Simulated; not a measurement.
# Se8Re4Li4, LDA: a self-consistent calculation at fixed positions

Program: an electronic-structure code (development build), plane waves with its own PAW datasets. The cell is a known structure type with other elements put in, at an estimated volume. It was generated, and needn't be a real material.

## Input

Lengths are in Å, energies in eV and positions fractional. Keys for the starting density, mixing and convergence are left out.

```yaml
crystal:
  lattice:
    - [6.911781, 0.0, 0.0]
    - [0.0, 8.3736, 0.0]
    - [0.0, 0.0, 6.608679]
  atoms:
    - { symbol: Se, position: [0.0637, 0.1152, 0.6337] }
    - { symbol: Se, position: [0.9363, 0.8848, 0.1337] }
    - { symbol: Se, position: [0.4363, 0.6152, 0.1337] }
    - { symbol: Se, position: [0.5637, 0.3848, 0.6337] }
    - { symbol: Se, position: [0.406, 0.1371, 0.1131] }
    - { symbol: Se, position: [0.594, 0.8629, 0.6131] }
    - { symbol: Se, position: [0.094, 0.6371, 0.6131] }
    - { symbol: Se, position: [0.906, 0.3629, 0.1131] }
    - { symbol: Re, position: [0.0735, 0.1256, 0.0] }
    - { symbol: Re, position: [0.9265, 0.8744, 0.5] }
    - { symbol: Re, position: [0.4265, 0.6256, 0.5] }
    - { symbol: Re, position: [0.5735, 0.3744, 0.0] }
    - { symbol: Li, position: [0.0849, 0.6188, 0.003] }
    - { symbol: Li, position: [0.9151, 0.3812, 0.503] }
    - { symbol: Li, position: [0.4151, 0.1188, 0.503] }
    - { symbol: Li, position: [0.5849, 0.8812, 0.003] }
kpoints:
  mp_grid: { grid: [3, 2, 3], shift: [0.0, 0.5, 0.0] }
magnetization:
  spin_polarized: false
scf:
  occupations: { method: fermi_dirac, width: 0.0622 }
  lower_state_search: "off"
hamiltonian:
  pseudopotentials: { kind: paw }
  xc: lda
basis:
  ecutwfc: 420
```

## Result

- Free energy: -86303.6968 eV per cell, -5393.9811 eV per atom (its zero depends on the PAW datasets)
- Energy extrapolated to zero smearing: -86303.6266 eV per cell
- Valence electrons: 200
- k-points at the start of the run: 4
- Spin: not polarised

Electrons near each atom are the smooth valence density's integral over a sphere (radii in Å: Se 1.40, Re 1.40, Li 1.40). The spheres may overlap, only waves up to 11 Å⁻¹ are summed, and the values aren't ionic charges.

| Atom | Electrons |
|---|---|
| Se 1 | 15.23 |
| Se 2 | 15.23 |
| Se 3 | 15.23 |
| Se 4 | 15.23 |
| Se 5 | 15.23 |
| Se 6 | 15.23 |
| Se 7 | 15.23 |
| Se 8 | 15.23 |
| Re 9 | 13.71 |
| Re 10 | 13.71 |
| Re 11 | 13.71 |
| Re 12 | 13.71 |
| Li 13 | 2.70 |
| Li 14 | 2.70 |
| Li 15 | 2.70 |
| Li 16 | 2.70 |

Long-wave Fourier components of the smooth valence density, as its integral over the cell times exp(-iG·r), in electrons:

| h k l | d, Å | Re | Im |
|---|---|---|---|
| 1 1 0 | 5.330 | 33.0 | 0.00 |
| 1 -1 0 | 5.330 | 33.0 | 0.00 |
| 0 1 1 | 5.188 | 0.03 | -35.1 |
| 0 1 -1 | 5.188 | -0.03 | -35.1 |
| 0 2 0 | 4.187 | -1.11 | 0.00 |
| 1 1 1 | 4.149 | -0.90 | -14.4 |
| 1 1 -1 | 4.149 | 0.90 | -14.4 |
| 1 -1 1 | 4.149 | -0.90 | -14.4 |
| 1 -1 -1 | 4.149 | 0.90 | -14.4 |
| 1 2 0 | 3.581 | -66.4 | 0.00 |
| 1 -2 0 | 3.581 | 66.4 | 0.00 |
| 2 0 0 | 3.456 | 77.2 | 0.00 |
| 0 0 2 | 3.304 | 45.5 | -91.7 |
| 2 1 0 | 3.195 | -4.98 | 0.00 |

This state isn't known to be the ground state.
